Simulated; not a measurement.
# Cd5Os5, revPBE: a self-consistent calculation at fixed positions

Program: an electronic-structure code (development build), plane waves with its own PAW datasets. The cell is a known structure type with other elements put in, at an estimated volume. It was generated, and needn't be a real material.

## Input

Lengths are in Å, energies in eV and positions fractional. Keys for the starting density, mixing and convergence are left out.

```yaml
crystal:
  lattice:
    - [0.0, 4.64354833, 0.0]
    - [5.59345699, -2.32177417, 3.90997017]
    - [5.59291365, 2.32177417, -3.90997017]
  atoms:
    - { symbol: Cd, position: [0.0, 0.0, 0.0] }
    - { symbol: Cd, position: [0.016, 0.272, 0.24] }
    - { symbol: Cd, position: [0.984, 0.728, 0.76] }
    - { symbol: Cd, position: [0.337, 0.446, 0.772] }
    - { symbol: Cd, position: [0.663, 0.554, 0.228] }
    - { symbol: Os, position: [0.0, 0.5, 0.5] }
    - { symbol: Os, position: [0.698, 0.853, 0.457] }
    - { symbol: Os, position: [0.302, 0.147, 0.543] }
    - { symbol: Os, position: [0.395, 0.777, 0.987] }
    - { symbol: Os, position: [0.605, 0.223, 0.013] }
kpoints:
  mp_grid: { grid: [5, 3, 3], shift: [0.0, 0.5, 0.5] }
magnetization:
  spin_polarized: false
scf:
  occupations: { method: gaussian, width: 0.0988 }
  lower_state_search: "off"
hamiltonian:
  pseudopotentials: { kind: paw }
  xc: revpbe
basis:
  ecutwfc: 420
```

## Result

- Free energy: -98255.9763 eV per cell, -9825.5976 eV per atom (its zero depends on the PAW datasets)
- Energy extrapolated to zero smearing: -98255.9238 eV per cell
- Valence electrons: 180
- k-points at the start of the run: 23
- Spin: not polarised

Electrons near each atom are the smooth valence density's integral over a sphere (radii in Å: Cd 1.40, Os 1.40). The spheres may overlap, only waves up to 11 Å⁻¹ are summed, and the values aren't ionic charges.

| Atom | Electrons |
|---|---|
| Cd 1 | 18.99 |
| Cd 2 | 18.93 |
| Cd 3 | 18.93 |
| Cd 4 | 18.86 |
| Cd 5 | 18.86 |
| Os 6 | 14.41 |
| Os 7 | 14.33 |
| Os 8 | 14.33 |
| Os 9 | 14.43 |
| Os 10 | 14.43 |

Long-wave Fourier components of the smooth valence density, as its integral over the cell times exp(-iG·r), in electrons:

| h k l | d, Å | Re | Im |
|---|---|---|---|
| 0 1 0 | 6.409 | -13.4 | 0.00 |
| 0 0 1 | 6.409 | 12.2 | 0.00 |
| 0 1 1 | 5.593 | -4.52 | 0.00 |
| 1 0 1 | 4.289 | 23.8 | 0.00 |
| 1 -1 0 | 4.289 | 23.8 | 0.00 |
| 1 0 0 | 3.993 | 16.6 | 0.00 |
| 1 -1 1 | 3.993 | 16.6 | 0.00 |
| 0 1 -1 | 3.910 | 30.7 | 0.00 |
| 0 2 1 | 3.366 | -13.4 | 0.00 |
| 0 1 2 | 3.366 | 35.8 | 0.00 |
| 1 1 1 | 3.250 | -0.62 | 0.00 |
| 1 -2 0 | 3.250 | -0.62 | 0.00 |
| 1 0 2 | 3.250 | -11.7 | 0.00 |
| 1 -1 -1 | 3.250 | -11.7 | 0.00 |

This state isn't known to be the ground state.
